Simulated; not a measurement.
# Bi2Ga2I2Se3Te, r2SCAN: a self-consistent calculation at fixed positions

Program: an electronic-structure code (development build), plane waves with its own PAW datasets. The cell is a crystal's, with a point defect. It was generated, and needn't be a real material.

## Input

Lengths are in Å, energies in eV and positions fractional. Keys for the starting density, mixing and convergence are left out.

```yaml
crystal:
  lattice:
    - [-0.061777, 4.452555, -0.08457]
    - [6.848208, -2.326923, -0.050052]
    - [0.294068, 0.203304, -10.057754]
  atoms:
    - { symbol: Bi, position: [0.286859, 0.562463, 0.306795] }
    - { symbol: Bi, position: [0.70641, 0.431317, 0.68648] }
    - { symbol: Ga, position: [0.003922, 0.990217, 0.505046] }
    - { symbol: Ga, position: [0.958526, 0.992942, 0.015067] }
    - { symbol: I, position: [0.346675, 0.717873, 0.933563] }
    - { symbol: I, position: [0.653807, 0.290336, 0.064645] }
    - { symbol: Se, position: [0.921286, 0.836482, 0.253652] }
    - { symbol: Te, position: [0.092023, 0.169619, 0.742922] }
    - { symbol: Se, position: [0.385653, 0.709658, 0.556915] }
    - { symbol: Se, position: [0.639873, 0.28968, 0.444934] }
kpoints:
  mp_grid: { grid: [4, 3, 2], shift: [0.0, 0.0, 0.5] }
magnetization:
  spin_polarized: false
scf:
  occupations: { method: methfessel_paxton, width: 0.0182 }
  lower_state_search: "off"
hamiltonian:
  pseudopotentials: { kind: paw }
  xc: r2scan
total_charge: -1
basis:
  ecutwfc: 500
```

## Result

- Free energy: -70882.5542 eV per cell, -7088.2554 eV per atom (its zero depends on the PAW datasets)
- Energy extrapolated to zero smearing: -70882.5543 eV per cell
- Valence electrons: 155
- k-points at the start of the run: 12
- Spin: not polarised

Electrons near each atom are the smooth valence density's integral over a sphere (radii in Å: Bi 1.40, Ga 1.40, I 1.40, Se 1.40, Te 1.40). The spheres may overlap, only waves up to 11 Å⁻¹ are summed, and the values aren't ionic charges.

| Atom | Electrons |
|---|---|
| Bi 1 | 12.64 |
| Bi 2 | 12.80 |
| Ga 3 | 11.74 |
| Ga 4 | 11.77 |
| I 5 | 15.13 |
| I 6 | 15.13 |
| Se 7 | 15.02 |
| Te 8 | 14.22 |
| Se 9 | 14.99 |
| Se 10 | 15.02 |

Long-wave Fourier components of the smooth valence density, as its integral over the cell times exp(-iG·r), in electrons:

| h k l | d, Å | Re | Im |
|---|---|---|---|
| 0 0 1 | 10.047 | -10.7 | -0.94 |
| 0 1 0 | 6.809 | 0.46 | 1.15 |
| 0 1 1 | 5.755 | 20.6 | -0.46 |
| 0 1 -1 | 5.526 | -3.80 | 1.58 |
| 0 0 2 | 5.024 | 18.6 | -4.03 |
| 1 -1 0 | 4.267 | 8.46 | 0.98 |
| 1 0 0 | 4.191 | 4.24 | 3.46 |
| 0 1 2 | 4.129 | 4.23 | -1.71 |
| 1 -1 1 | 3.963 | -10.8 | 0.95 |
| 0 1 -2 | 3.961 | 21.4 | 1.77 |
| 1 0 1 | 3.941 | 13.4 | -1.77 |
| 1 -1 -1 | 3.893 | 5.45 | 3.03 |
| 1 0 -1 | 3.800 | -4.63 | 4.48 |
| 0 2 0 | 3.405 | -20.5 | 5.04 |

This state isn't known to be the ground state.
